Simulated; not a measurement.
# O8Rb4Li2V2, RPBE: a self-consistent calculation at fixed positions

Program: an electronic-structure code (development build), plane waves with its own PAW datasets. The cell is a slab in vacuum. It was generated, and needn't be a real material.

## Input

Lengths are in Å, energies in eV and positions fractional. Keys for the starting density, mixing and convergence are left out.

```yaml
crystal:
  lattice:
    - [6.834358, 0.0, 0.0]
    - [2.810296, -9.681814, 0.0]
    - [0.0, 0.0, 20.67202623]
  atoms:
    - { symbol: O, position: [0.045033, 0.463569, 0.58128613] }
    - { symbol: O, position: [0.548263, 0.039479, 0.5258279] }
    - { symbol: O, position: [0.168832, 0.598789, 0.48070692] }
    - { symbol: O, position: [0.697457, 0.194145, 0.41118369] }
    - { symbol: Rb, position: [0.952546, 0.780541, 0.58881631] }
    - { symbol: Rb, position: [0.732228, 0.492513, 0.44283273] }
    - { symbol: O, position: [0.179161, 0.324527, 0.45913523] }
    - { symbol: O, position: [0.58064, 0.751645, 0.5137391] }
    - { symbol: Li, position: [0.319412, 0.744958, 0.45425104] }
    - { symbol: Li, position: [0.498187, 0.208348, 0.48135667] }
    - { symbol: O, position: [0.48581, 0.373633, 0.53857613] }
    - { symbol: O, position: [0.200872, 0.926548, 0.50758514] }
    - { symbol: Rb, position: [0.924571, 0.190843, 0.55560718] }
    - { symbol: Rb, position: [0.850507, 0.873908, 0.42077303] }
    - { symbol: V, position: [0.219439, 0.442834, 0.51382066] }
    - { symbol: V, position: [0.428766, 0.900463, 0.54462365] }
kpoints:
  mp_grid: { grid: [3, 2, 1], shift: [0.5, 0.5, 0.0] }
magnetization:
  spin_polarized: false
scf:
  occupations: { method: gaussian, width: 0.1437 }
  lower_state_search: "off"
hamiltonian:
  pseudopotentials: { kind: paw }
  xc: rpbe
efield:
  axis: 3
  dipole_correction: true
basis:
  ecutwfc: 420
```

## Result

- Free energy: -23901.5723 eV per cell, -1493.8483 eV per atom (its zero depends on the PAW datasets)
- Energy extrapolated to zero smearing: -23901.4652 eV per cell
- Valence electrons: 116
- k-points at the start of the run: 3
- Spin: not polarised

Electrons near each atom are the smooth valence density's integral over a sphere (radii in Å: O 0.95, Rb 1.40, Li 1.40, V 1.40). The spheres may overlap, only waves up to 11 Å⁻¹ are summed, and the values aren't ionic charges.

| Atom | Electrons |
|---|---|
| O 1 | 5.57 |
| O 2 | 5.58 |
| O 3 | 5.75 |
| O 4 | 5.36 |
| Rb 5 | 7.45 |
| Rb 6 | 7.45 |
| O 7 | 5.65 |
| O 8 | 5.68 |
| Li 9 | 2.77 |
| Li 10 | 3.47 |
| O 11 | 5.59 |
| O 12 | 5.70 |
| Rb 13 | 7.45 |
| Rb 14 | 7.44 |
| V 15 | 14.41 |
| V 16 | 13.81 |

Long-wave Fourier components of the smooth valence density, as its integral over the cell times exp(-iG·r), in electrons:

| h k l | d, Å | Re | Im |
|---|---|---|---|
| 0 0 1 | 20.672 | -108 | 4.62 |
| 0 0 2 | 10.336 | 87.8 | -8.59 |
| 0 1 0 | 9.682 | -3.47 | 2.00 |
| 0 1 1 | 8.768 | 0.65 | -0.82 |
| 0 1 -1 | 8.768 | 6.78 | -2.55 |
| 0 1 2 | 7.066 | 0.50 | -1.45 |
| 0 1 -2 | 7.066 | -9.02 | 3.38 |
| 0 0 3 | 6.891 | -60.4 | 11.5 |
| 1 0 0 | 6.564 | -0.43 | -7.79 |
| 1 1 0 | 6.311 | -11.8 | 11.9 |
| 1 0 1 | 6.256 | 8.60 | 11.6 |
| 1 0 -1 | 6.256 | -4.18 | 7.59 |
| 1 1 1 | 6.036 | 13.8 | -15.1 |
| 1 1 -1 | 6.036 | 9.11 | -5.36 |

This state isn't known to be the ground state.
